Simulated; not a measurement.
# Co2F4, PBE: a self-consistent calculation at fixed positions

Program: an electronic-structure code (development build), plane waves with its own PAW datasets. The cell is a known structure type with other elements put in, at an estimated volume. It was generated, and needn't be a real material.

## Input

Lengths are in Å, energies in eV and positions fractional. Keys for the starting density, mixing and convergence are left out.

```yaml
crystal:
  lattice:
    - [4.84886397, 0.0, 0.0]
    - [0.0, 4.84886397, 0.0]
    - [0.0, 0.0, 3.18740886]
  symmetry: { detect: false, time_reversal: true }
  atoms:
    - { symbol: Co, position: [0.0, 0.0, 0.0], spin: 3.0 }
    - { symbol: Co, position: [0.5, 0.5, 0.5], spin: -3.0 }
    - { symbol: F, position: [0.304, 0.304, 0.0] }
    - { symbol: F, position: [0.696, 0.696, 0.0] }
    - { symbol: F, position: [0.804, 0.196, 0.5] }
    - { symbol: F, position: [0.196, 0.804, 0.5] }
kpoints:
  mp_grid: { grid: [4, 4, 6], shift: [0.0, 0.0, 0.5] }
magnetization:
  spin_polarized: true
scf:
  occupations: { method: gaussian, width: 0.0273 }
hamiltonian:
  pseudopotentials: { kind: paw }
  xc: pbe
basis:
  ecutwfc: 420
```

## Result

- Free energy: -13484.9549 eV per cell, -2247.4925 eV per atom (its zero depends on the PAW datasets)
- Energy extrapolated to zero smearing: -13484.9549 eV per cell
- Valence electrons: 62
- k-points at the start of the run: 48
- Spin: collinear
- Total spin moment of the cell: about 0.0 μB

Electrons near each atom are the smooth valence density's integral over a sphere (radii in Å: Co 1.39, F 0.96). The spheres may overlap, only waves up to 11 Å⁻¹ are summed, and the values aren't ionic charges. The spin moments are the program's own, from other spheres that don't overlap.

| Atom | Electrons | Spin moment, μB |
|---|---|---|
| Co 1 | 16.24 | 2.55 |
| Co 2 | 16.24 | -2.55 |
| F 3 | 6.72 | -0.03 |
| F 4 | 6.72 | -0.03 |
| F 5 | 6.72 | 0.03 |
| F 6 | 6.72 | 0.03 |

Long-wave Fourier components of the smooth valence density, as its integral over the cell times exp(-iG·r), in electrons:

| h k l | d, Å | Re | Im |
|---|---|---|---|
| 1 1 0 | 3.429 | 28.8 | 0.00 |
| 1 -1 0 | 3.429 | 28.8 | 0.00 |
| 0 1 1 | 2.663 | 16.5 | 0.00 |
| 0 1 -1 | 2.663 | 16.5 | 0.00 |
| 1 0 1 | 2.663 | 16.5 | 0.00 |
| 1 0 -1 | 2.663 | 16.5 | 0.00 |
| 0 2 0 | 2.424 | 7.36 | 0.00 |
| 2 0 0 | 2.424 | 7.36 | 0.00 |
| 1 1 1 | 2.334 | -16.4 | 0.00 |
| 1 1 -1 | 2.334 | -16.4 | 0.00 |
| 1 -1 1 | 2.334 | 16.4 | 0.00 |
| 1 -1 -1 | 2.334 | 16.4 | 0.00 |
| 1 2 0 | 2.168 | 10.2 | 0.00 |
| 1 -2 0 | 2.168 | -10.3 | 0.00 |

This state isn't known to be the ground state.
